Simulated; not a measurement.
# HgSnCu2S4, r2SCAN +U: a self-consistent calculation at fixed positions

Program: an electronic-structure code (development build), plane waves with its own PAW datasets. The cell is strained, with displaced atoms. It was generated, and needn't be a real material.

## Input

Lengths are in Å, energies in eV and positions fractional. Keys for the starting density, mixing and convergence are left out.

```yaml
crystal:
  lattice:
    - [-0.049368, 5.698724, -0.075301]
    - [5.621244, -0.049368, 0.014015]
    - [2.772299, 2.897957, -5.543494]
  atoms:
    - { symbol: Hg, position: [0.97507, 0.981046, 0.988176] }
    - { symbol: Sn, position: [0.477295, 0.530258, 0.009827] }
    - { symbol: Cu, position: [0.233907, 0.7775, 0.505605] }
    - { symbol: Cu, position: [0.723815, 0.233186, 0.5362] }
    - { symbol: S, position: [0.626599, 0.622599, 0.257637] }
    - { symbol: S, position: [0.362569, 0.850212, 0.764208] }
    - { symbol: S, position: [0.11974, 0.125553, 0.239687] }
    - { symbol: S, position: [0.92475, 0.364815, 0.69829] }
kpoints:
  mp_grid: { grid: [4, 4, 3], shift: [0.0, 0.0, 0.0] }
magnetization:
  spin_polarized: false
scf:
  occupations: { method: gaussian, width: 0.0233 }
  lower_state_search: "off"
hamiltonian:
  pseudopotentials: { kind: paw }
  xc: r2scan
  hubbard:
    projectors: all-electron-ortho-atomic
    sites: [{ species: Cu, l: d, u_eff: 5.06 }]
basis:
  ecutwfc: 500
```

## Result

- Free energy: -36752.7171 eV per cell, -4594.0896 eV per atom (its zero depends on the PAW datasets)
- Energy extrapolated to zero smearing: -36752.7171 eV per cell
- Valence electrons: 96
- k-points at the start of the run: 26
- Spin: not polarised

Electrons near each atom are the smooth valence density's integral over a sphere (radii in Å: Hg 1.40, Sn 1.40, Cu 1.40, S 1.32). The spheres may overlap, only waves up to 11 Å⁻¹ are summed, and the values aren't ionic charges.

| Atom | Electrons |
|---|---|
| Hg 1 | 18.87 |
| Sn 2 | 12.28 |
| Cu 3 | 18.47 |
| Cu 4 | 18.55 |
| S 5 | 5.49 |
| S 6 | 5.58 |
| S 7 | 5.35 |
| S 8 | 5.40 |

Eigenvalues of the Hubbard occupation matrices (for one spin):

- Cu 3 3d: 0.98 0.99 0.99 0.99 0.99
- Cu 4 3d: 0.98 0.99 0.99 0.99 0.99

Long-wave Fourier components of the smooth valence density, as its integral over the cell times exp(-iG·r), in electrons:

| h k l | d, Å | Re | Im |
|---|---|---|---|
| 0 0 1 | 5.511 | -6.90 | 4.86 |
| 1 0 1 | 5.116 | 3.36 | 2.36 |
| 0 1 0 | 5.017 | 9.99 | 3.99 |
| 1 0 0 | 5.007 | 5.66 | -0.35 |
| 0 1 1 | 4.998 | 5.23 | 7.01 |
| 1 -1 0 | 4.036 | -7.27 | 0.21 |
| 1 1 1 | 3.967 | -8.59 | 5.76 |
| 1 -1 1 | 3.291 | 50.8 | -7.26 |
| 1 1 2 | 3.243 | 48.8 | 10.7 |
| 1 -1 -1 | 3.223 | 51.8 | 22.7 |
| 1 1 0 | 3.197 | 50.6 | -5.37 |
| 1 0 2 | 3.126 | 9.28 | 1.79 |
| 0 1 -1 | 3.082 | -1.01 | 1.69 |
| 0 1 2 | 3.069 | 0.82 | 6.82 |

This state isn't known to be the ground state.
